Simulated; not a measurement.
# Sr4Pd4Re2, PBE: a self-consistent calculation at fixed positions

Program: an electronic-structure code (development build), plane waves with its own PAW datasets. The cell is a known structure type with other elements put in, then strained and with its atoms displaced. It was generated, and needn't be a real material.

## Input

Lengths are in Å, energies in eV and positions fractional. Keys for the starting density, mixing and convergence are left out.

```yaml
crystal:
  lattice:
    - [-5.308594, 0.013258, 3.098069]
    - [5.297563, -0.003704, 3.07906]
    - [-0.018205, 7.93824, 3.100882]
  atoms:
    - { symbol: Sr, position: [0.313672, 0.661668, 0.099922] }
    - { symbol: Sr, position: [0.735351, 0.405988, 0.901818] }
    - { symbol: Sr, position: [0.392792, 0.533942, 0.599575] }
    - { symbol: Sr, position: [0.153477, 0.990027, 0.37619] }
    - { symbol: Pd, position: [0.759614, 0.0878, 0.241651] }
    - { symbol: Pd, position: [0.328125, 0.98973, 0.755737] }
    - { symbol: Pd, position: [0.821363, 0.981783, 0.731304] }
    - { symbol: Pd, position: [0.776702, 0.591156, 0.224348] }
    - { symbol: Re, position: [0.975087, 0.96772, 0.99727] }
    - { symbol: Re, position: [0.757206, 0.264042, 0.490445] }
kpoints:
  mp_grid: { grid: [4, 4, 3], shift: [0.5, 0.0, 0.5] }
magnetization:
  spin_polarized: false
scf:
  occupations: { method: fermi_dirac }
  lower_state_search: "off"
hamiltonian:
  pseudopotentials: { kind: paw }
  xc: pbe
basis:
  ecutwfc: 420
```

## Result

- Free energy: -63803.7088 eV per cell, -6380.3709 eV per atom (its zero depends on the PAW datasets)
- Energy extrapolated to zero smearing: -63803.5438 eV per cell
- Valence electrons: 142
- k-points at the start of the run: 24
- Spin: not polarised

Electrons near each atom are the smooth valence density's integral over a sphere (radii in Å: Sr 1.40, Pd 1.40, Re 1.40). The spheres may overlap, only waves up to 11 Å⁻¹ are summed, and the values aren't ionic charges.

| Atom | Electrons |
|---|---|
| Sr 1 | 8.06 |
| Sr 2 | 8.04 |
| Sr 3 | 8.02 |
| Sr 4 | 8.04 |
| Pd 5 | 17.31 |
| Pd 6 | 17.28 |
| Pd 7 | 17.27 |
| Pd 8 | 17.49 |
| Re 9 | 13.59 |
| Re 10 | 13.40 |

Long-wave Fourier components of the smooth valence density, as its integral over the cell times exp(-iG·r), in electrons:

| h k l | d, Å | Re | Im |
|---|---|---|---|
| 0 0 1 | 7.933 | 3.12 | -1.54 |
| 1 -1 0 | 5.303 | -0.44 | -2.80 |
| 1 0 1 | 5.073 | 30.7 | -9.45 |
| 1 0 0 | 5.060 | 10.3 | 34.7 |
| 0 1 1 | 5.054 | 4.83 | 35.2 |
| 0 1 0 | 5.051 | 31.8 | -2.39 |
| 1 -1 1 | 4.415 | 9.51 | -1.31 |
| 1 -1 -1 | 4.402 | 10.8 | -6.48 |
| 0 0 2 | 3.967 | -27.6 | -6.23 |
| 1 0 2 | 3.768 | 4.66 | -8.49 |
| 0 1 2 | 3.756 | -11.0 | 0.74 |
| 0 1 -1 | 3.752 | 1.06 | -5.64 |
| 1 0 -1 | 3.752 | -11.3 | 6.76 |
| 1 -1 2 | 3.181 | 17.2 | -3.21 |

This state isn't known to be the ground state.
